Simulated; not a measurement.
# O, RPBE: a self-consistent calculation at fixed positions

Program: an electronic-structure code (development build), plane waves with its own PAW datasets. The system is an isolated atom, molecule or cluster in a periodic box.

## Input

Lengths are in Å, energies in eV and positions fractional. Keys for the starting density, mixing and convergence are left out.

```yaml
crystal:
  lattice:
    - [11.324601, 0.0, 0.0]
    - [0.0, 8.59871, 0.0]
    - [0.0, 0.0, 11.716713]
  atoms:
    - { symbol: O, position: [0.483111, 0.897158, 0.528204] }
kpoints:
  mp_grid: { grid: [1, 1, 1], shift: [0.0, 0.0, 0.0] }
magnetization:
  spin_polarized: false
scf:
  occupations: { method: fermi_dirac }
  lower_state_search: "off"
hamiltonian:
  pseudopotentials: { kind: paw }
  xc: rpbe
basis:
  ecutwfc: 420
```

## Result

- Free energy: -562.4623 eV per cell, -562.4623 eV per atom (its zero depends on the PAW datasets)
- Energy extrapolated to zero smearing: -562.2714 eV per cell
- Valence electrons: 6
- k-points at the start of the run: 1
- Spin: not polarised

Electrons near each atom are the smooth valence density's integral over a sphere (radii in Å: O 0.95). The spheres may overlap, only waves up to 11 Å⁻¹ are summed, and the values aren't ionic charges.

| Atom | Electrons |
|---|---|
| O 1 | 5.00 |

Long-wave Fourier components of the smooth valence density, as its integral over the cell times exp(-iG·r), in electrons:

| h k l | d, Å | Re | Im |
|---|---|---|---|
| 0 0 1 | 11.717 | -5.75 | 1.03 |
| 1 0 0 | 11.325 | -5.80 | -0.62 |
| 0 1 0 | 8.599 | 4.57 | 3.44 |
| 1 0 1 | 8.143 | 5.67 | -0.40 |
| 1 0 -1 | 8.143 | 5.46 | 1.59 |
| 0 1 1 | 6.932 | -4.97 | -2.52 |
| 0 1 -1 | 6.932 | -3.79 | -4.09 |
| 1 1 0 | 6.848 | -4.06 | -3.80 |
| 1 -1 0 | 6.848 | -4.77 | 2.86 |
| 1 1 1 | 5.912 | 4.55 | 2.95 |
| 1 1 -1 | 5.912 | 3.25 | 4.35 |
| 1 -1 1 | 5.912 | 4.09 | -3.57 |
| 1 -1 -1 | 5.912 | 5.08 | -1.93 |
| 0 0 2 | 5.858 | 5.08 | -1.88 |

This state isn't known to be the ground state.
